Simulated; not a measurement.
# Pd2Sb2, PBE: a self-consistent calculation at fixed positions

Program: an electronic-structure code (development build), plane waves with its own PAW datasets. The cell is a crystal's, with a point defect. It was generated, and needn't be a real material.

## Input

Lengths are in Å, energies in eV and positions fractional. Keys for the starting density, mixing and convergence are left out.

```yaml
crystal:
  lattice:
    - [2.088927, 3.467087, -0.063567]
    - [-2.178563, 3.518839, 0.092103]
    - [-0.212698, 0.02251, 5.413474]
  atoms:
    - { symbol: Pd, position: [0.358415, 0.320095, 0.251946] }
    - { symbol: Sb, position: [0.67114, 0.678158, 0.758004] }
    - { symbol: Sb, position: [0.006419, 0.004925, 0.008456] }
    - { symbol: Pd, position: [0.017424, 0.997937, 0.506099] }
kpoints:
  mp_grid: { grid: [5, 5, 4], shift: [0.0, 0.0, 0.0] }
magnetization:
  spin_polarized: false
scf:
  occupations: { method: fermi_dirac }
  lower_state_search: "off"
hamiltonian:
  pseudopotentials: { kind: paw }
  xc: pbe
basis:
  ecutwfc: 420
```

## Result

- Free energy: -26914.1521 eV per cell, -6728.5380 eV per atom (its zero depends on the PAW datasets)
- Energy extrapolated to zero smearing: -26914.1216 eV per cell
- Valence electrons: 66
- k-points at the start of the run: 51
- Spin: not polarised

Electrons near each atom are the smooth valence density's integral over a sphere (radii in Å: Pd 1.40, Sb 1.40). The spheres may overlap, only waves up to 11 Å⁻¹ are summed, and the values aren't ionic charges.

| Atom | Electrons |
|---|---|
| Pd 1 | 17.33 |
| Sb 2 | 13.27 |
| Sb 3 | 13.36 |
| Pd 4 | 17.47 |

Long-wave Fourier components of the smooth valence density, as its integral over the cell times exp(-iG·r), in electrons:

| h k l | d, Å | Re | Im |
|---|---|---|---|
| 0 0 1 | 5.402 | -2.83 | -3.35 |
| 0 1 0 | 3.675 | 13.4 | -2.98 |
| 1 0 0 | 3.596 | 10.1 | -3.20 |
| 1 1 0 | 3.492 | 11.3 | 1.67 |
| 0 1 1 | 3.141 | -22.2 | 1.23 |
| 1 0 -1 | 3.080 | 14.2 | -1.76 |
| 0 1 -1 | 2.946 | 15.3 | -1.02 |
| 1 1 1 | 2.942 | 14.5 | -0.07 |
| 1 1 -1 | 2.924 | -20.2 | 0.07 |
| 1 0 1 | 2.914 | -19.2 | 4.49 |
| 0 0 2 | 2.701 | -0.01 | -0.66 |
| 0 1 2 | 2.252 | 21.5 | 0.00 |
| 1 0 -2 | 2.225 | 24.2 | 1.47 |
| 1 1 2 | 2.144 | 21.9 | -5.22 |

This state isn't known to be the ground state.
